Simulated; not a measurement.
# La4Zr2Se6, PBE: a self-consistent calculation at fixed positions

Program: an electronic-structure code (development build), plane waves with its own PAW datasets. The cell is a known structure type with other elements put in, then strained and with its atoms displaced. It was generated, and needn't be a real material.

## Input

Lengths are in Å, energies in eV and positions fractional. Keys for the starting density, mixing and convergence are left out.

```yaml
crystal:
  lattice:
    - [7.385607, 0.075224, 0.052435]
    - [3.627573, -6.071909, 0.00058]
    - [2.4435, -0.003911, -7.111384]
  atoms:
    - { symbol: La, position: [0.992028, 0.002245, 0.004857] }
    - { symbol: La, position: [0.156029, 0.686924, 0.48219] }
    - { symbol: La, position: [0.790848, 0.363404, 0.485896] }
    - { symbol: Zr, position: [0.673501, 0.662687, 0.028515] }
    - { symbol: Zr, position: [0.333557, 0.291786, 0.013854] }
    - { symbol: La, position: [0.48783, 0.002034, 0.494026] }
    - { symbol: Se, position: [0.969749, 0.601283, 0.229898] }
    - { symbol: Se, position: [0.433807, 0.643347, 0.773203] }
    - { symbol: Se, position: [0.071966, 0.380293, 0.762162] }
    - { symbol: Se, position: [0.574893, 0.315425, 0.236848] }
    - { symbol: Se, position: [0.309373, 0.002415, 0.224563] }
    - { symbol: Se, position: [0.64526, 0.056143, 0.774621] }
kpoints:
  mp_grid: { grid: [3, 3, 3], shift: [0.5, 0.5, 0.0] }
magnetization:
  spin_polarized: false
scf:
  occupations: { method: fermi_dirac }
  lower_state_search: "off"
hamiltonian:
  pseudopotentials: { kind: paw }
  xc: pbe
basis:
  ecutwfc: 420
```

## Result

- Free energy: -66199.6401 eV per cell, -5516.6367 eV per atom (its zero depends on the PAW datasets)
- Energy extrapolated to zero smearing: -66199.4802 eV per cell
- Valence electrons: 164
- k-points at the start of the run: 14
- Spin: not polarised

Electrons near each atom are the smooth valence density's integral over a sphere (radii in Å: La 1.40, Zr 1.40, Se 1.40). The spheres may overlap, only waves up to 11 Å⁻¹ are summed, and the values aren't ionic charges.

| Atom | Electrons |
|---|---|
| La 1 | 8.22 |
| La 2 | 8.22 |
| La 3 | 8.27 |
| Zr 4 | 9.87 |
| Zr 5 | 10.21 |
| La 6 | 8.30 |
| Se 7 | 15.24 |
| Se 8 | 15.09 |
| Se 9 | 15.10 |
| Se 10 | 15.19 |
| Se 11 | 15.36 |
| Se 12 | 15.25 |

Long-wave Fourier components of the smooth valence density, as its integral over the cell times exp(-iG·r), in electrons:

| h k l | d, Å | Re | Im |
|---|---|---|---|
| 0 0 1 | 7.128 | 13.7 | -5.19 |
| 1 0 0 | 6.133 | -15.8 | -3.75 |
| 0 1 0 | 6.108 | -8.61 | -8.35 |
| 1 1 0 | 6.016 | -15.4 | 3.18 |
| 1 0 1 | 5.448 | -4.44 | -5.03 |
| 1 1 1 | 5.394 | -7.12 | 2.05 |
| 0 1 1 | 4.657 | 0.48 | -3.71 |
| 0 1 -1 | 4.620 | 1.20 | -0.56 |
| 1 0 -1 | 4.123 | -0.08 | 3.10 |
| 1 1 -1 | 4.074 | -4.35 | -2.45 |
| 2 1 1 | 3.632 | 12.3 | -2.54 |
| 0 0 2 | 3.564 | -36.2 | -1.33 |
| 1 -1 0 | 3.555 | -20.5 | -8.57 |
| 1 0 2 | 3.532 | 6.17 | 2.60 |

This state isn't known to be the ground state.
